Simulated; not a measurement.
# V2Ti2O6, PBE +U: a self-consistent calculation at fixed positions

Program: an electronic-structure code (development build), plane waves with its own PAW datasets. The cell is a known structure type with other elements put in, at an estimated volume. It was generated, and needn't be a real material.

## Input

Lengths are in Å, energies in eV and positions fractional. Keys for the starting density, mixing and convergence are left out.

```yaml
crystal:
  lattice:
    - [4.95365386, 0.0, 0.0]
    - [-2.47682693, 4.28999202, 0.0]
    - [-2.47682693, 1.42999734, 4.54038102]
  symmetry: { detect: false, time_reversal: true }
  atoms:
    - { symbol: V, position: [0.3557, 0.6443, 0.0671], spin: 2.0 }
    - { symbol: V, position: [0.6443, 0.3557, 0.9329], spin: 2.0 }
    - { symbol: Ti, position: [0.1451, 0.8549, 0.4353], spin: 1.0 }
    - { symbol: Ti, position: [0.8549, 0.1451, 0.5647], spin: 1.0 }
    - { symbol: O, position: [0.56226, 0.77511, 0.73905] }
    - { symbol: O, position: [0.22489, 0.0481, 0.73905] }
    - { symbol: O, position: [0.9519, 0.43774, 0.73905] }
    - { symbol: O, position: [0.43774, 0.22489, 0.26095] }
    - { symbol: O, position: [0.77511, 0.9519, 0.26095] }
    - { symbol: O, position: [0.0481, 0.56226, 0.26095] }
kpoints:
  mp_grid: { grid: [5, 5, 4], shift: [0.0, 0.0, 0.0] }
magnetization:
  spin_polarized: true
scf:
  occupations: { method: methfessel_paxton, width: 0.0738 }
  lower_state_search: standard
hamiltonian:
  pseudopotentials: { kind: paw }
  xc: pbe
  hubbard:
    projectors: all-electron-atomic
    sites: [{ species: Ti, l: d, u_eff: 4.18 }]
basis:
  ecutwfc: 420
```

## Result

- Free energy: -14229.3268 eV per cell, -1422.9327 eV per atom (its zero depends on the PAW datasets)
- Energy extrapolated to zero smearing: -14229.3268 eV per cell
- Valence electrons: 86
- k-points at the start of the run: 51
- Spin: collinear
- Total spin moment of the cell: about 0.0 μB

Electrons near each atom are the smooth valence density's integral over a sphere (radii in Å: V 1.40, Ti 1.40, O 0.95). The spheres may overlap, only waves up to 11 Å⁻¹ are summed, and the values aren't ionic charges. The spin moments are the program's own, from other spheres that don't overlap.

| Atom | Electrons | Spin moment, μB |
|---|---|---|
| V 1 | 12.71 | -1.67 |
| V 2 | 12.71 | 1.67 |
| Ti 3 | 12.51 | -0.04 |
| Ti 4 | 12.51 | 0.04 |
| O 5 | 5.85 | 0.00 |
| O 6 | 5.85 | 0.00 |
| O 7 | 5.85 | 0.00 |
| O 8 | 5.85 | 0.00 |
| O 9 | 5.85 | 0.00 |
| O 10 | 5.85 | 0.00 |

Long-wave Fourier components of the smooth valence density, as its integral over the cell times exp(-iG·r), in electrons:

| h k l | d, Å | Re | Im |
|---|---|---|---|
| 0 0 1 | 4.540 | -0.17 | 0.00 |
| 0 1 0 | 4.092 | 0.41 | 0.00 |
| 1 -1 -1 | 4.092 | 0.41 | 0.00 |
| 1 0 0 | 4.092 | 0.41 | 0.00 |
| 0 1 1 | 3.630 | -11.8 | 0.00 |
| 1 0 -1 | 3.630 | -11.8 | 0.00 |
| 1 -1 0 | 3.630 | -11.8 | 0.00 |
| 0 1 -1 | 2.667 | -22.6 | 0.00 |
| 1 0 1 | 2.667 | -22.6 | 0.00 |
| 1 -1 -2 | 2.667 | -22.6 | 0.00 |
| 1 1 0 | 2.477 | 15.4 | 0.00 |
| 1 -2 -1 | 2.477 | 15.4 | 0.00 |
| 2 -1 -1 | 2.477 | 15.4 | 0.00 |
| 0 1 2 | 2.300 | -0.41 | 0.00 |

This state isn't known to be the ground state.
